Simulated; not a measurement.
# La6Ga8Br2, PBE: a self-consistent calculation at fixed positions

Program: an electronic-structure code (development build), plane waves with its own PAW datasets. The cell is a known structure type with other elements put in, then strained and with its atoms displaced. It was generated, and needn't be a real material.

## Input

Lengths are in Å, energies in eV and positions fractional. Keys for the starting density, mixing and convergence are left out.

```yaml
crystal:
  lattice:
    - [-4.116826, 4.0903, 5.719724]
    - [4.080957, -4.104092, 5.703802]
    - [4.130862, 4.118129, -5.729672]
  atoms:
    - { symbol: La, position: [0.22983, 0.268821, 0.987558] }
    - { symbol: La, position: [0.744939, 0.744076, 0.977784] }
    - { symbol: La, position: [0.665156, 0.846343, 0.472493] }
    - { symbol: La, position: [0.805998, 0.311507, 0.11852] }
    - { symbol: La, position: [0.329508, 0.189204, 0.490277] }
    - { symbol: La, position: [0.190851, 0.656342, 0.811241] }
    - { symbol: Ga, position: [0.350781, 0.534512, 0.459575] }
    - { symbol: Ga, position: [0.541443, 0.048537, 0.203594] }
    - { symbol: Ga, position: [0.027605, 0.859297, 0.469305] }
    - { symbol: Ga, position: [0.853258, 0.326852, 0.778531] }
    - { symbol: Ga, position: [0.165919, 0.626916, 0.217676] }
    - { symbol: Ga, position: [0.975714, 0.181213, 0.493251] }
    - { symbol: Ga, position: [0.465196, 0.942313, 0.767744] }
    - { symbol: Ga, position: [0.678814, 0.453469, 0.502033] }
    - { symbol: Br, position: [0.00828, 0.035736, 0.030971] }
    - { symbol: Br, position: [0.483065, 0.53623, 0.044929] }
kpoints:
  mp_grid: { grid: [3, 3, 3], shift: [0.0, 0.5, 0.0] }
magnetization:
  spin_polarized: false
scf:
  occupations: { method: fermi_dirac }
  lower_state_search: "off"
hamiltonian:
  pseudopotentials: { kind: paw }
  xc: pbe
basis:
  ecutwfc: 420
```

## Result

- Free energy: -73342.1773 eV per cell, -4583.8861 eV per atom (its zero depends on the PAW datasets)
- Energy extrapolated to zero smearing: -73342.0517 eV per cell
- Valence electrons: 184
- k-points at the start of the run: 14
- Spin: not polarised

Electrons near each atom are the smooth valence density's integral over a sphere (radii in Å: La 1.40, Ga 1.40, Br 1.40). The spheres may overlap, only waves up to 11 Å⁻¹ are summed, and the values aren't ionic charges.

| Atom | Electrons |
|---|---|
| La 1 | 8.42 |
| La 2 | 8.30 |
| La 3 | 8.30 |
| La 4 | 8.26 |
| La 5 | 8.24 |
| La 6 | 8.22 |
| Ga 7 | 12.29 |
| Ga 8 | 12.00 |
| Ga 9 | 12.04 |
| Ga 10 | 12.11 |
| Ga 11 | 12.16 |
| Ga 12 | 12.11 |
| Ga 13 | 12.00 |
| Ga 14 | 12.02 |
| Br 15 | 6.31 |
| Br 16 | 6.43 |

Long-wave Fourier components of the smooth valence density, as its integral over the cell times exp(-iG·r), in electrons:

| h k l | d, Å | Re | Im |
|---|---|---|---|
| 1 0 -1 | 6.688 | 3.16 | -0.79 |
| 0 1 -1 | 6.673 | -2.72 | -1.32 |
| 1 0 0 | 6.658 | -0.20 | -0.37 |
| 0 1 0 | 6.648 | -3.08 | -5.59 |
| 0 0 1 | 5.815 | -17.3 | -5.75 |
| 1 -1 0 | 5.795 | -11.5 | 13.4 |
| 1 1 -1 | 5.712 | -44.2 | 3.76 |
| 1 -1 -1 | 4.106 | -14.9 | 9.47 |
| 1 -1 1 | 4.104 | -15.4 | -1.41 |
| 1 1 -2 | 4.088 | 20.0 | -7.45 |
| 2 0 -1 | 4.074 | 9.30 | 0.03 |
| 0 2 -1 | 4.062 | 14.0 | 1.09 |
| 1 1 0 | 4.062 | 10.2 | -2.40 |
| 1 0 -2 | 3.507 | 4.94 | 1.12 |

This state isn't known to be the ground state.
